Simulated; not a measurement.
# K4Pb2Cd2Co4H4As4, PBE: a self-consistent calculation at fixed positions

Program: an electronic-structure code (development build), plane waves with its own PAW datasets. The cell is a stack of two films. It was generated, and needn't be a real material.

## Input

Lengths are in Å, energies in eV and positions fractional. Keys for the starting density, mixing and convergence are left out.

```yaml
crystal:
  lattice:
    - [6.105383, -0.018415, 0.111767]
    - [-0.021572, 7.339036, -0.025469]
    - [0.198606, -0.038633, 10.794566]
  atoms:
    - { symbol: K, position: [0.773805, 0.091461, 0.096313] }
    - { symbol: K, position: [0.280345, 0.868139, 0.284992] }
    - { symbol: K, position: [0.771561, 0.885754, 0.516756] }
    - { symbol: K, position: [0.272653, 0.446085, 0.065853] }
    - { symbol: Pb, position: [0.77364, 0.599461, 0.233759] }
    - { symbol: Pb, position: [0.29438, 0.195581, 0.582147] }
    - { symbol: Cd, position: [0.016024, 0.380934, 0.391234] }
    - { symbol: Cd, position: [0.519989, 0.382583, 0.414296] }
    - { symbol: Co, position: [0.218956, 0.592813, 0.817101] }
    - { symbol: Co, position: [0.974811, 0.076202, 0.818845] }
    - { symbol: Co, position: [0.708994, 0.298588, 0.732079] }
    - { symbol: Co, position: [0.479499, 0.79204, 0.727667] }
    - { symbol: H, position: [0.322307, 0.909945, 0.929648] }
    - { symbol: H, position: [0.882196, 0.376533, 0.928658] }
    - { symbol: H, position: [0.826206, 0.762964, 0.890661] }
    - { symbol: H, position: [0.369585, 0.264994, 0.887589] }
    - { symbol: As, position: [0.598267, 0.542984, 0.805699] }
    - { symbol: As, position: [0.617257, 0.046139, 0.811123] }
    - { symbol: As, position: [0.069732, 0.336989, 0.739538] }
    - { symbol: As, position: [0.12524, 0.844289, 0.747145] }
kpoints:
  mp_grid: { grid: [3, 3, 2], shift: [0.5, 0.5, 0.0] }
magnetization:
  spin_polarized: false
scf:
  occupations: { method: fermi_dirac }
  lower_state_search: "off"
hamiltonian:
  pseudopotentials: { kind: paw }
  xc: pbe
basis:
  ecutwfc: 420
```

## Result

- Free energy: -86454.9238 eV per cell, -4322.7462 eV per atom (its zero depends on the PAW datasets)
- Energy extrapolated to zero smearing: -86454.6973 eV per cell
- Valence electrons: 236
- k-points at the start of the run: 10
- Spin: not polarised

Electrons near each atom are the smooth valence density's integral over a sphere (radii in Å: K 1.40, Pb 1.40, Cd 1.40, Co 1.39, H 0.66, As 1.40). The spheres may overlap, only waves up to 11 Å⁻¹ are summed, and the values aren't ionic charges.

| Atom | Electrons |
|---|---|
| K 1 | 7.83 |
| K 2 | 7.82 |
| K 3 | 7.85 |
| K 4 | 7.86 |
| Pb 5 | 12.07 |
| Pb 6 | 12.24 |
| Cd 7 | 18.69 |
| Cd 8 | 18.77 |
| Co 9 | 17.06 |
| Co 10 | 17.27 |
| Co 11 | 17.33 |
| Co 12 | 17.14 |
| H 13 | 0.49 |
| H 14 | 0.52 |
| H 15 | 0.49 |
| H 16 | 0.52 |
| As 17 | 14.47 |
| As 18 | 14.48 |
| As 19 | 14.62 |
| As 20 | 14.68 |

Long-wave Fourier components of the smooth valence density, as its integral over the cell times exp(-iG·r), in electrons:

| h k l | d, Å | Re | Im |
|---|---|---|---|
| 0 0 1 | 10.789 | -15.2 | 76.9 |
| 0 1 0 | 7.339 | -22.2 | -24.5 |
| 1 0 0 | 6.102 | -1.99 | 2.81 |
| 0 1 -1 | 6.088 | 11.2 | -3.34 |
| 0 1 1 | 6.049 | 9.50 | 40.8 |
| 1 0 1 | 5.397 | 14.0 | -0.90 |
| 0 0 2 | 5.394 | -79.2 | 44.0 |
| 1 0 -1 | 5.230 | -2.72 | 8.14 |
| 1 -1 0 | 4.705 | -7.21 | 22.6 |
| 1 1 0 | 4.679 | 20.5 | -7.37 |
| 1 -1 1 | 4.366 | -34.3 | 5.46 |
| 0 1 -2 | 4.361 | -6.07 | -0.52 |
| 0 1 2 | 4.332 | 7.75 | -43.0 |
| 1 1 1 | 4.330 | 20.1 | 41.0 |

This state isn't known to be the ground state.
